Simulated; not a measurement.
# O4BrBi2Dy, PBE: a self-consistent calculation at fixed positions

Program: an electronic-structure code (development build), plane waves with its own PAW datasets. The cell is a known structure type with other elements put in, at an estimated volume. It was generated, and needn't be a real material.

## Input

Lengths are in Å, energies in eV and positions fractional. Keys for the starting density, mixing and convergence are left out.

```yaml
crystal:
  lattice:
    - [3.852584, 0.0, 0.0]
    - [0.0, 3.852584, 0.0]
    - [0.0, 0.0, 8.886504]
  atoms:
    - { symbol: O, position: [0.5, 0.0, 0.842] }
    - { symbol: O, position: [0.0, 0.5, 0.842] }
    - { symbol: O, position: [0.5, 0.0, 0.158] }
    - { symbol: O, position: [0.0, 0.5, 0.158] }
    - { symbol: Br, position: [0.0, 0.0, 0.5] }
    - { symbol: Bi, position: [0.5, 0.5, 0.7187] }
    - { symbol: Bi, position: [0.5, 0.5, 0.2813] }
    - { symbol: Dy, position: [0.0, 0.0, 0.0] }
kpoints:
  mp_grid: { grid: [5, 5, 2], shift: [0.0, 0.0, 0.5] }
magnetization:
  spin_polarized: false
scf:
  occupations: { method: fermi_dirac }
  lower_state_search: "off"
hamiltonian:
  pseudopotentials: { kind: paw }
  xc: pbe
basis:
  ecutwfc: 420
```

## Result

- Free energy: -40452.4002 eV per cell, -5056.5500 eV per atom (its zero depends on the PAW datasets)
- Energy extrapolated to zero smearing: -40452.0527 eV per cell
- Valence electrons: 81
- k-points at the start of the run: 6
- Spin: not polarised

Electrons near each atom are the smooth valence density's integral over a sphere (radii in Å: O 0.95, Br 1.40, Bi 1.40, Dy 1.40). The spheres may overlap, only waves up to 11 Å⁻¹ are summed, and the values aren't ionic charges.

| Atom | Electrons |
|---|---|
| O 1 | 5.70 |
| O 2 | 5.70 |
| O 3 | 5.70 |
| O 4 | 5.70 |
| Br 5 | 6.11 |
| Bi 6 | 12.79 |
| Bi 7 | 12.79 |
| Dy 8 | 17.92 |

Long-wave Fourier components of the smooth valence density, as its integral over the cell times exp(-iG·r), in electrons:

| h k l | d, Å | Re | Im |
|---|---|---|---|
| 0 0 1 | 8.886 | 19.7 | 0.00 |
| 0 0 2 | 4.443 | -7.96 | 0.00 |
| 0 1 0 | 3.853 | -0.56 | 0.00 |
| 1 0 0 | 3.853 | -0.56 | 0.00 |
| 0 1 1 | 3.535 | 14.0 | 0.00 |
| 0 1 -1 | 3.535 | 14.0 | 0.00 |
| 1 0 1 | 3.535 | 14.0 | 0.00 |
| 1 0 -1 | 3.535 | 14.0 | 0.00 |
| 0 0 3 | 2.962 | 0.69 | 0.00 |
| 0 1 2 | 2.911 | 29.1 | 0.00 |
| 0 1 -2 | 2.911 | 29.1 | 0.00 |
| 1 0 2 | 2.911 | 29.1 | 0.00 |
| 1 0 -2 | 2.911 | 29.1 | 0.00 |
| 1 1 0 | 2.724 | 11.3 | 0.00 |

This state isn't known to be the ground state.
